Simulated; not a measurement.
# Sr2H2I2, a composed functional: a self-consistent calculation at fixed positions

Program: an electronic-structure code (development build), plane waves with its own PAW datasets. The cell is strained, with displaced atoms. It was generated, and needn't be a real material.

## Input

Lengths are in Å, energies in eV and positions fractional. Keys for the starting density, mixing and convergence are left out.

```yaml
crystal:
  lattice:
    - [4.362129, -0.041987, -0.010754]
    - [-0.041987, 4.393717, -0.017973]
    - [-0.020789, -0.034746, 8.506284]
  atoms:
    - { symbol: Sr, position: [0.99749, 0.51974, 0.189768] }
    - { symbol: Sr, position: [0.473326, 0.016227, 0.79421] }
    - { symbol: H, position: [0.056808, 0.028021, 0.966491] }
    - { symbol: H, position: [0.499286, 0.485342, 0.996325] }
    - { symbol: I, position: [0.981959, 0.439471, 0.696787] }
    - { symbol: I, position: [0.504101, 0.952291, 0.282435] }
kpoints:
  mp_grid: { grid: [4, 4, 2], shift: [0.0, 0.0, 0.0] }
magnetization:
  spin_polarized: false
scf:
  occupations: { method: fermi_dirac }
  lower_state_search: "off"
hamiltonian:
  pseudopotentials: { kind: paw }
  xc: { exchange: { slater: 0.13, rpbe: 0.87 }, correlation: pbesol }
basis:
  ecutwfc: 420
```

## Result

- Free energy: -22120.0509 eV per cell, -3686.6752 eV per atom (its zero depends on the PAW datasets)
- Energy extrapolated to zero smearing: -22120.0509 eV per cell
- Valence electrons: 56
- k-points at the start of the run: 20
- Spin: not polarised

Electrons near each atom are the smooth valence density's integral over a sphere (radii in Å: Sr 1.40, H 0.66, I 1.40). The spheres may overlap, only waves up to 11 Å⁻¹ are summed, and the values aren't ionic charges.

| Atom | Electrons |
|---|---|
| Sr 1 | 8.02 |
| Sr 2 | 8.06 |
| H 3 | 0.62 |
| H 4 | 0.61 |
| I 5 | 15.23 |
| I 6 | 15.23 |

Long-wave Fourier components of the smooth valence density, as its integral over the cell times exp(-iG·r), in electrons:

| h k l | d, Å | Re | Im |
|---|---|---|---|
| 0 0 1 | 8.506 | -0.63 | 0.01 |
| 0 1 0 | 4.393 | 0.37 | -1.12 |
| 1 0 0 | 4.362 | -0.06 | 0.48 |
| 0 0 2 | 4.253 | -30.1 | -3.45 |
| 0 1 -1 | 3.916 | -8.48 | 11.6 |
| 0 1 1 | 3.890 | 10.0 | -10.3 |
| 1 0 -1 | 3.889 | -1.13 | -13.7 |
| 1 0 1 | 3.873 | -0.90 | 11.4 |
| 1 -1 0 | 3.125 | -27.8 | 3.94 |
| 0 1 -2 | 3.068 | 0.70 | -16.0 |
| 1 1 0 | 3.066 | -26.9 | -7.83 |
| 1 0 -2 | 3.053 | 0.65 | 15.1 |
| 0 1 2 | 3.043 | -5.10 | 15.8 |
| 1 0 2 | 3.037 | 3.05 | -16.6 |

This state isn't known to be the ground state.
